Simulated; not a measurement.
# AuCuSe2, B3LYP5: a self-consistent calculation at fixed positions

Program: an electronic-structure code (development build), plane waves with its own PAW datasets. The cell is a known structure type with other elements put in, at an estimated volume. It was generated, and needn't be a real material.

## Input

Lengths are in Å, energies in eV and positions fractional. Keys for the starting density, mixing and convergence are left out.

```yaml
crystal:
  lattice:
    - [1.82989, 3.169463, 0.0]
    - [-1.82989, 3.169463, 0.0]
    - [-1.82989, 1.056484, 7.518961]
  atoms:
    - { symbol: Au, position: [0.8327, 0.3346, 0.4982] }
    - { symbol: Cu, position: [0.3333, 0.3334, 0.9999], spin: 1.0 }
    - { symbol: Se, position: [0.9403, 0.1194, 0.821] }
    - { symbol: Se, position: [0.7253, 0.5494, 0.176] }
kpoints:
  mp_grid: { grid: [4, 4, 1], shift: [0, 0, 0] }
magnetization:
  spin_polarized: true
scf:
  occupations: { method: cold, width: 0.0399 }
hamiltonian:
  pseudopotentials: { kind: paw }
  xc: b3lyp5
basis:
  ecutwfc: 420
```

## Result

The hybrid ran on the mesh above. Its free energy and density were then corrected to a 6×6×3 mesh, by adding the change that a BLYP run showed between the two meshes.

- Free energy: -30734.8604 eV per cell, -7683.7151 eV per atom (its zero depends on the PAW datasets)
- Valence electrons: 70
- k-points at the start of the run: 7
- Spin: collinear
- Total spin moment of the cell: about 0.0 μB

Electrons near each atom are the smooth valence density's integral over a sphere (radii in Å: Au 1.40, Cu 1.40, Se 1.40). The spheres may overlap, only waves up to 11 Å⁻¹ are summed, and the values aren't ionic charges. The spin moments are the program's own, from other spheres that don't overlap.

| Atom | Electrons | Spin moment, μB |
|---|---|---|
| Au 1 | 17.88 | 0.00 |
| Cu 2 | 18.70 | 0.06 |
| Se 3 | 15.07 | 0.02 |
| Se 4 | 15.08 | 0.02 |

Long-wave Fourier components of the smooth valence density, as its integral over the cell times exp(-iG·r), in electrons:

| h k l | d, Å | Re | Im |
|---|---|---|---|
| 0 0 1 | 7.519 | 13.7 | -0.06 |
| 0 0 2 | 3.760 | 14.7 | 0.05 |
| 1 1 0 | 3.139 | 7.27 | -12.8 |
| 1 0 0 | 3.139 | 7.27 | 12.8 |
| 0 1 1 | 3.139 | 7.28 | 12.8 |
| 0 1 0 | 3.051 | -15.8 | -27.1 |
| 1 1 1 | 3.051 | -15.8 | 27.1 |
| 1 0 -1 | 3.051 | -15.8 | -27.1 |
| 1 1 -1 | 2.763 | -3.18 | 5.38 |
| 1 0 1 | 2.763 | -3.18 | -5.38 |
| 0 1 2 | 2.763 | -3.17 | -5.38 |
| 0 1 -1 | 2.593 | -11.3 | -19.3 |
| 1 0 -2 | 2.593 | -11.3 | -19.4 |
| 1 1 2 | 2.593 | -11.3 | 19.4 |

This state isn't known to be the ground state.
